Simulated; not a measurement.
# Ta5As4, a composed functional: a self-consistent calculation at fixed positions

Program: an electronic-structure code (development build), plane waves with its own PAW datasets. The cell is strained, with displaced atoms. It was generated, and needn't be a real material.

## Input

Lengths are in Å, energies in eV and positions fractional. Keys for the starting density, mixing and convergence are left out.

```yaml
crystal:
  lattice:
    - [0.005109, 0.003807, 3.39597]
    - [4.827472, -4.833211, 1.699846]
    - [4.834953, 4.845801, -1.685249]
  atoms:
    - { symbol: Ta, position: [0.019591, 0.009861, 0.986495] }
    - { symbol: As, position: [0.304751, 0.767787, 0.319391] }
    - { symbol: As, position: [0.065511, 0.640558, 0.77588] }
    - { symbol: As, position: [0.741304, 0.230438, 0.683621] }
    - { symbol: As, position: [0.988832, 0.329172, 0.254082] }
    - { symbol: Ta, position: [0.415099, 0.937748, 0.691618] }
    - { symbol: Ta, position: [0.255065, 0.339283, 0.955333] }
    - { symbol: Ta, position: [0.661372, 0.061667, 0.351985] }
    - { symbol: Ta, position: [0.690043, 0.700911, 0.074682] }
kpoints:
  mp_grid: { grid: [3, 2, 2], shift: [0, 0, 0] }
magnetization:
  spin_polarized: false
scf:
  occupations: { method: gaussian, width: 0.2499 }
hamiltonian:
  pseudopotentials: { kind: paw }
  xc:
    exchange: pbe
    correlation: pbe
    exx: { coeff: 0.307, omega: 0.269 }
basis:
  ecutwfc: 420
```

## Result

The hybrid ran on the mesh above. Its free energy and density were then corrected to a 6×3×3 mesh, by adding the change that a PBE run showed between the two meshes.

- Free energy: -69098.3799 eV per cell, -7677.5978 eV per atom (its zero depends on the PAW datasets)
- Valence electrons: 125
- k-points at the start of the run: 8
- Spin: not polarised

Electrons near each atom are the smooth valence density's integral over a sphere (radii in Å: Ta 1.40, As 1.40). The spheres may overlap, only waves up to 11 Å⁻¹ are summed, and the values aren't ionic charges.

| Atom | Electrons |
|---|---|
| Ta 1 | 11.65 |
| As 2 | 14.62 |
| As 3 | 14.44 |
| As 4 | 14.60 |
| As 5 | 14.43 |
| Ta 6 | 11.45 |
| Ta 7 | 11.51 |
| Ta 8 | 11.36 |
| Ta 9 | 11.55 |

Long-wave Fourier components of the smooth valence density, as its integral over the cell times exp(-iG·r), in electrons:

| h k l | d, Å | Re | Im |
|---|---|---|---|
| 0 0 1 | 6.848 | 11.8 | 0.41 |
| 0 1 0 | 6.831 | 10.6 | -0.88 |
| 0 1 -1 | 4.841 | -11.0 | 2.10 |
| 0 1 1 | 4.831 | -6.55 | 2.48 |
| 0 0 2 | 3.424 | -24.8 | 5.75 |
| 0 2 0 | 3.415 | -20.3 | -0.25 |
| 1 1 0 | 3.207 | 2.57 | -2.82 |
| 1 0 0 | 3.207 | 10.4 | -1.82 |
| 1 1 -1 | 3.202 | 7.63 | -1.40 |
| 1 0 -1 | 3.201 | 12.4 | -5.61 |
| 0 1 -2 | 3.064 | 10.4 | -1.15 |
| 0 2 -1 | 3.059 | -8.76 | -5.64 |
| 0 1 2 | 3.058 | 0.55 | -0.58 |
| 0 2 1 | 3.054 | 13.7 | 7.39 |

This state isn't known to be the ground state.
